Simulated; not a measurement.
# Cd3Ti3Si3, PBEsol: a self-consistent calculation at fixed positions

Program: an electronic-structure code (development build), plane waves with its own PAW datasets. The cell is a known structure type with other elements put in, at an estimated volume. It was generated, and needn't be a real material.

## Input

Lengths are in Å, energies in eV and positions fractional. Keys for the starting density, mixing and convergence are left out.

```yaml
crystal:
  lattice:
    - [6.94423, 0.0, 0.0]
    - [-3.472115, 6.013884, 0.0]
    - [0.0, 0.0, 3.890998]
  atoms:
    - { symbol: Cd, position: [0.2585, 0.0, 0.5] }
    - { symbol: Cd, position: [0.7415, 0.7415, 0.5] }
    - { symbol: Cd, position: [0.0, 0.2585, 0.5] }
    - { symbol: Ti, position: [0.5863, 0.0, 0.0] }
    - { symbol: Ti, position: [0.4137, 0.4137, 0.0] }
    - { symbol: Ti, position: [0.0, 0.5863, 0.0] }
    - { symbol: Si, position: [0.33333, 0.66667, 0.5] }
    - { symbol: Si, position: [0.66667, 0.33333, 0.5] }
    - { symbol: Si, position: [0.0, 0.0, 0.0] }
kpoints:
  mp_grid: { grid: [3, 3, 5], shift: [0.0, 0.0, 0.5] }
magnetization:
  spin_polarized: false
scf:
  occupations: { method: cold, width: 0.146 }
  lower_state_search: "off"
hamiltonian:
  pseudopotentials: { kind: paw }
  xc: pbesol
basis:
  ecutwfc: 420
```

## Result

- Free energy: -33839.0272 eV per cell, -3759.8919 eV per atom (its zero depends on the PAW datasets)
- Energy extrapolated to zero smearing: -33839.0361 eV per cell
- Valence electrons: 108
- k-points at the start of the run: 9
- Spin: not polarised

Electrons near each atom are the smooth valence density's integral over a sphere (radii in Å: Cd 1.40, Ti 1.40, Si 1.40). The spheres may overlap, only waves up to 11 Å⁻¹ are summed, and the values aren't ionic charges.

| Atom | Electrons |
|---|---|
| Cd 1 | 19.00 |
| Cd 2 | 19.00 |
| Cd 3 | 19.00 |
| Ti 4 | 10.66 |
| Ti 5 | 10.66 |
| Ti 6 | 10.66 |
| Si 7 | 3.37 |
| Si 8 | 3.37 |
| Si 9 | 3.43 |

Long-wave Fourier components of the smooth valence density, as its integral over the cell times exp(-iG·r), in electrons:

| h k l | d, Å | Re | Im |
|---|---|---|---|
| 0 1 0 | 6.014 | 8.55 | 0.00 |
| 1 0 0 | 6.014 | 8.55 | 0.00 |
| 1 -1 0 | 6.014 | 8.55 | 0.00 |
| 0 0 1 | 3.891 | -22.5 | 0.00 |
| 1 1 0 | 3.472 | -21.6 | -15.4 |
| 1 -2 0 | 3.472 | -21.6 | -15.4 |
| 2 -1 0 | 3.472 | -21.6 | 15.4 |
| 0 1 1 | 3.267 | -15.5 | 0.00 |
| 0 1 -1 | 3.267 | -15.5 | 0.00 |
| 1 0 1 | 3.267 | -15.5 | 0.00 |
| 1 0 -1 | 3.267 | -15.5 | 0.00 |
| 1 -1 1 | 3.267 | -15.5 | 0.00 |
| 1 -1 -1 | 3.267 | -15.5 | 0.00 |
| 0 2 0 | 3.007 | 0.73 | 0.00 |

This state isn't known to be the ground state.
